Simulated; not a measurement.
# B2Au, HSE06 with spin-orbit coupling: a self-consistent calculation at fixed positions

Program: an electronic-structure code (development build), plane waves with its own PAW datasets. The cell is strained, with displaced atoms. It was generated, and needn't be a real material.

## Input

Lengths are in Å, energies in eV and positions fractional. Keys for the starting density, mixing and convergence are left out.

```yaml
crystal:
  lattice:
    - [3.122166, 0.018405, -0.047047]
    - [-1.545144, 2.656701, 0.023136]
    - [-0.052741, -0.000501, 3.498611]
  atoms:
    - { symbol: B, position: [0.329728, 0.664282, 0.495805] }
    - { symbol: B, position: [0.664275, 0.332408, 0.494426] }
    - { symbol: Au, position: [0.007381, 0.001382, 0.002374] }
kpoints:
  mp_grid: { grid: [4, 4, 3], shift: [0, 0, 0] }
magnetization:
  noncollinear: true
  spin_orbit: true
scf:
  occupations: { method: fermi_dirac }
hamiltonian:
  pseudopotentials: { kind: paw_fr }
  xc: hse06
basis:
  ecutwfc: 420
```

## Result

The hybrid ran on the mesh above. Its free energy and density were then corrected to a 7×7×5 mesh, by adding the change that a PBE run showed between the two meshes.

- Free energy: -13474.9256 eV per cell, -4491.6419 eV per atom (its zero depends on the PAW datasets)
- Valence electrons: 25
- k-points at the start of the run: 26
- Spin: spinor wavefunctions, with every site's spin moment under 0.01 μB

Electrons near each atom are the smooth valence density's integral over a sphere (radii in Å: B 1.15, Au 1.40). The spheres may overlap, only waves up to 11 Å⁻¹ are summed, and the values aren't ionic charges.

| Atom | Electrons |
|---|---|
| B 1 | 3.19 |
| B 2 | 3.18 |
| Au 3 | 18.06 |

Long-wave Fourier components of the smooth valence density, as its integral over the cell times exp(-iG·r), in electrons:

| h k l | d, Å | Re | Im |
|---|---|---|---|
| 0 0 1 | 3.497 | 9.68 | -0.30 |
| 1 0 0 | 2.707 | 9.46 | -0.52 |
| 1 -1 0 | 2.680 | 9.38 | -0.41 |
| 0 1 0 | 2.666 | 9.32 | -0.10 |
| 1 0 -1 | 2.168 | 8.72 | -0.26 |
| 1 -1 -1 | 2.154 | 8.63 | -0.20 |
| 0 1 -1 | 2.120 | 8.42 | 0.04 |
| 0 1 1 | 2.120 | 8.41 | -0.16 |
| 1 0 1 | 2.114 | 8.37 | -0.45 |
| 1 -1 1 | 2.101 | 8.27 | -0.39 |
| 0 0 2 | 1.749 | 6.25 | -0.12 |
| 2 -1 0 | 1.560 | 4.16 | -0.35 |
| 1 1 0 | 1.552 | 4.11 | -0.23 |
| 1 -2 0 | 1.536 | 4.02 | -0.12 |

This state isn't known to be the ground state.
